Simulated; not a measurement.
# PtK2Br6Au2F6Cs2, PBE: a self-consistent calculation at fixed positions

Program: an electronic-structure code (development build), plane waves with its own PAW datasets. The cell is a stack of two films. It was generated, and needn't be a real material.

## Input

Lengths are in Å, energies in eV and positions fractional. Keys for the starting density, mixing and convergence are left out.

```yaml
crystal:
  lattice:
    - [6.793537, -0.041598, 0.061661]
    - [3.43316, -6.38315, 0.062704]
    - [0.105195, -0.062157, 11.945303]
  atoms:
    - { symbol: Pt, position: [0.094899, 0.209283, 0.282496] }
    - { symbol: K, position: [0.437245, 0.56104, 0.419858] }
    - { symbol: K, position: [0.79079, 0.856673, 0.142915] }
    - { symbol: Br, position: [0.437125, 0.036835, 0.420091] }
    - { symbol: Br, position: [0.959503, 0.518462, 0.414911] }
    - { symbol: Br, position: [0.786146, 0.354703, 0.139573] }
    - { symbol: Br, position: [0.274774, 0.883369, 0.151576] }
    - { symbol: Br, position: [0.26259, 0.360824, 0.144866] }
    - { symbol: Br, position: [0.957892, 0.042651, 0.42273] }
    - { symbol: Au, position: [0.987312, 0.888673, 0.823229] }
    - { symbol: Au, position: [0.320622, 0.205291, 0.614636] }
    - { symbol: F, position: [0.300675, 0.732942, 0.91418] }
    - { symbol: F, position: [0.120281, 0.058504, 0.722776] }
    - { symbol: F, position: [0.67488, 0.026986, 0.719852] }
    - { symbol: F, position: [0.828353, 0.739596, 0.91532] }
    - { symbol: F, position: [0.792808, 0.288938, 0.936051] }
    - { symbol: F, position: [0.173957, 0.508547, 0.689865] }
    - { symbol: Cs, position: [0.651977, 0.55459, 0.716045] }
    - { symbol: Cs, position: [0.314944, 0.219418, 0.92288] }
kpoints:
  mp_grid: { grid: [3, 3, 2], shift: [0.5, 0.5, 0.5] }
magnetization:
  spin_polarized: false
scf:
  occupations: { method: fermi_dirac, width: 0.0317 }
  lower_state_search: "off"
hamiltonian:
  pseudopotentials: { kind: paw }
  xc: pbe
basis:
  ecutwfc: 420
```

## Result

- Free energy: -74793.7451 eV per cell, -3936.5129 eV per atom (its zero depends on the PAW datasets)
- Energy extrapolated to zero smearing: -74793.7334 eV per cell
- Valence electrons: 176
- k-points at the start of the run: 9
- Spin: not polarised

Electrons near each atom are the smooth valence density's integral over a sphere (radii in Å: Pt 1.40, K 1.40, Br 1.40, Au 1.40, F 0.96, Cs 1.40). The spheres may overlap, only waves up to 11 Å⁻¹ are summed, and the values aren't ionic charges.

| Atom | Electrons |
|---|---|
| Pt 1 | 16.90 |
| K 2 | 7.79 |
| K 3 | 7.79 |
| Br 4 | 6.07 |
| Br 5 | 6.06 |
| Br 6 | 5.99 |
| Br 7 | 6.02 |
| Br 8 | 6.16 |
| Br 9 | 6.09 |
| Au 10 | 17.46 |
| Au 11 | 17.62 |
| F 12 | 6.58 |
| F 13 | 6.60 |
| F 14 | 6.58 |
| F 15 | 6.60 |
| F 16 | 6.58 |
| F 17 | 6.62 |
| Cs 18 | 6.67 |
| Cs 19 | 6.73 |

Long-wave Fourier components of the smooth valence density, as its integral over the cell times exp(-iG·r), in electrons:

| h k l | d, Å | Re | Im |
|---|---|---|---|
| 0 0 1 | 11.943 | 2.40 | 17.2 |
| 0 1 0 | 6.362 | 19.9 | -20.1 |
| 1 1 0 | 6.021 | -9.93 | -1.65 |
| 0 0 2 | 5.972 | -23.7 | 9.96 |
| 1 0 0 | 5.963 | 24.3 | -22.2 |
| 0 1 1 | 5.638 | -9.18 | 28.8 |
| 0 1 -1 | 5.592 | 15.9 | 9.45 |
| 1 1 1 | 5.422 | -10.1 | 11.0 |
| 1 0 1 | 5.359 | 11.3 | 15.5 |
| 1 1 -1 | 5.333 | 41.8 | 0.94 |
| 1 0 -1 | 5.312 | 11.9 | 19.6 |
| 0 1 2 | 4.376 | -32.8 | 8.21 |
| 0 1 -2 | 4.332 | 4.67 | 0.66 |
| 1 1 2 | 4.284 | 2.78 | 29.7 |

This state isn't known to be the ground state.
